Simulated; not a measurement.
# SnMnF6, r2SCAN +U: a self-consistent calculation at fixed positions

Program: an electronic-structure code (development build), plane waves with its own PAW datasets. The cell is a slab in vacuum. It was generated, and needn't be a real material.

## Input

Lengths are in Å, energies in eV and positions fractional. Keys for the starting density, mixing and convergence are left out.

```yaml
crystal:
  lattice:
    - [5.532503, 0.0, 0.0]
    - [-2.683938, -5.039497, 0.0]
    - [0.0, 0.0, 14.082701]
  atoms:
    - { symbol: Sn, position: [0.055049, 0.971104, 0.033371] }
    - { symbol: Mn, position: [0.715884, 0.335149, 0.178038] }
    - { symbol: F, position: [0.752573, 0.968383, 0.288821] }
    - { symbol: F, position: [0.197794, 0.07686, 0.168765] }
    - { symbol: F, position: [0.840871, 0.197669, 0.044829] }
    - { symbol: F, position: [0.697973, 0.686282, 0.087612] }
    - { symbol: F, position: [0.227018, 0.566279, 0.217126] }
    - { symbol: F, position: [0.211098, 0.73052, 0.033228] }
kpoints:
  mp_grid: { grid: [4, 4, 1], shift: [0.0, 0.0, 0.0] }
magnetization:
  spin_polarized: true
scf:
  occupations: { method: fermi_dirac }
hamiltonian:
  pseudopotentials: { kind: paw }
  xc: r2scan
  hubbard:
    projectors: all-electron-ortho-atomic
    sites: [{ species: Mn, l: d, u_eff: 5.67 }]
basis:
  ecutwfc: 500
```

## Result

- Free energy: -14796.4941 eV per cell, -1849.5618 eV per atom (its zero depends on the PAW datasets)
- Energy extrapolated to zero smearing: -14796.4474 eV per cell
- Valence electrons: 71
- k-points at the start of the run: 10
- Spin: collinear
- Total spin moment of the cell: about 3.1 μB

Electrons near each atom are the smooth valence density's integral over a sphere (radii in Å: Sn 1.40, Mn 1.40, F 0.96). The spheres may overlap, only waves up to 11 Å⁻¹ are summed, and the values aren't ionic charges. The spin moments are the program's own, from other spheres that don't overlap.

| Atom | Electrons | Spin moment, μB |
|---|---|---|
| Sn 1 | 12.33 | -0.08 |
| Mn 2 | 13.22 | 4.47 |
| F 3 | 6.44 | -0.57 |
| F 4 | 6.68 | -0.06 |
| F 5 | 6.69 | -0.10 |
| F 6 | 6.71 | -0.03 |
| F 7 | 6.50 | -0.42 |
| F 8 | 6.70 | -0.16 |

Eigenvalues of the Hubbard occupation matrices (spin up; spin down):

- Mn 2 3d: 0.99 1.00 1.00 1.00 1.00; 0.01 0.01 0.01 0.02 0.02

Long-wave Fourier components of the smooth valence density, as its integral over the cell times exp(-iG·r), in electrons:

| h k l | d, Å | Re | Im |
|---|---|---|---|
| 0 0 1 | 14.083 | 41.9 | -42.6 |
| 0 0 2 | 7.041 | 2.07 | -33.2 |
| 0 1 0 | 5.040 | 9.25 | -1.42 |
| 1 0 0 | 4.883 | 13.6 | 7.46 |
| 1 -1 0 | 4.816 | -1.30 | -2.36 |
| 0 1 1 | 4.745 | 1.48 | 0.49 |
| 0 1 -1 | 4.745 | 11.6 | 2.50 |
| 0 0 3 | 4.694 | -0.28 | -8.44 |
| 1 0 1 | 4.614 | 20.6 | -2.63 |
| 1 0 -1 | 4.614 | 4.83 | 2.94 |
| 1 -1 1 | 4.557 | 1.56 | -4.41 |
| 1 -1 -1 | 4.557 | 1.31 | -10.7 |
| 0 1 2 | 4.098 | 4.67 | 11.7 |
| 0 1 -2 | 4.098 | 14.1 | 6.56 |

This state isn't known to be the ground state.
